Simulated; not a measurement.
# Hg4Au4Eu4, PBE: a self-consistent calculation at fixed positions

Program: an electronic-structure code (development build), plane waves with its own PAW datasets. The cell is a known structure type with other elements put in, then strained and with its atoms displaced. It was generated, and needn't be a real material.

## Input

Lengths are in Å, energies in eV and positions fractional. Keys for the starting density, mixing and convergence are left out.

```yaml
crystal:
  lattice:
    - [7.846515, -0.015566, 0.005628]
    - [-0.009287, 4.682296, -0.006314]
    - [0.006548, -0.012312, 9.134586]
  atoms:
    - { symbol: Hg, position: [0.146035, 0.283608, 0.061304] }
    - { symbol: Hg, position: [0.390451, 0.754384, 0.559677] }
    - { symbol: Hg, position: [0.610789, 0.248598, 0.420508] }
    - { symbol: Hg, position: [0.880872, 0.678351, 0.918528] }
    - { symbol: Au, position: [0.23998, 0.277773, 0.366303] }
    - { symbol: Au, position: [0.25921, 0.760664, 0.857669] }
    - { symbol: Au, position: [0.745945, 0.215039, 0.125595] }
    - { symbol: Au, position: [0.726188, 0.782741, 0.595948] }
    - { symbol: Eu, position: [0.046393, 0.234447, 0.700711] }
    - { symbol: Eu, position: [0.458195, 0.778079, 0.163972] }
    - { symbol: Eu, position: [0.532324, 0.245455, 0.804862] }
    - { symbol: Eu, position: [0.924834, 0.82054, 0.299756] }
kpoints:
  mp_grid: { grid: [3, 4, 2], shift: [0.5, 0.5, 0.0] }
magnetization:
  spin_polarized: false
scf:
  occupations: { method: fermi_dirac }
  lower_state_search: "off"
hamiltonian:
  pseudopotentials: { kind: paw }
  xc: pbe
basis:
  ecutwfc: 420
```

## Result

- Free energy: -142896.2662 eV per cell, -11908.0222 eV per atom (its zero depends on the PAW datasets)
- Energy extrapolated to zero smearing: -142894.4252 eV per cell
- Valence electrons: 224
- k-points at the start of the run: 12
- Spin: not polarised

Electrons near each atom are the smooth valence density's integral over a sphere (radii in Å: Hg 1.40, Au 1.40, Eu 1.40). The spheres may overlap, only waves up to 11 Å⁻¹ are summed, and the values aren't ionic charges.

| Atom | Electrons |
|---|---|
| Hg 1 | 18.56 |
| Hg 2 | 18.60 |
| Hg 3 | 18.59 |
| Hg 4 | 18.55 |
| Au 5 | 17.75 |
| Au 6 | 17.81 |
| Au 7 | 17.82 |
| Au 8 | 17.83 |
| Eu 9 | 14.65 |
| Eu 10 | 14.65 |
| Eu 11 | 14.65 |
| Eu 12 | 14.69 |

Long-wave Fourier components of the smooth valence density, as its integral over the cell times exp(-iG·r), in electrons:

| h k l | d, Å | Re | Im |
|---|---|---|---|
| 0 0 1 | 9.135 | 0.70 | -0.58 |
| 1 0 0 | 7.846 | -8.15 | -0.46 |
| 1 0 1 | 5.956 | 31.8 | -4.11 |
| 1 0 -1 | 5.948 | 20.5 | -5.56 |
| 0 1 0 | 4.682 | 4.49 | -2.40 |
| 0 0 2 | 4.567 | 4.26 | 2.63 |
| 0 1 -1 | 4.171 | 14.5 | 1.84 |
| 0 1 1 | 4.162 | -30.5 | -8.69 |
| 1 -1 0 | 4.028 | -0.34 | 11.0 |
| 1 1 0 | 4.014 | -8.95 | 2.99 |
| 1 0 2 | 3.950 | 7.96 | 8.54 |
| 1 0 -2 | 3.945 | -21.0 | -3.48 |
| 2 0 0 | 3.923 | -15.8 | -0.29 |
| 1 -1 1 | 3.690 | -9.33 | -13.1 |

This state isn't known to be the ground state.
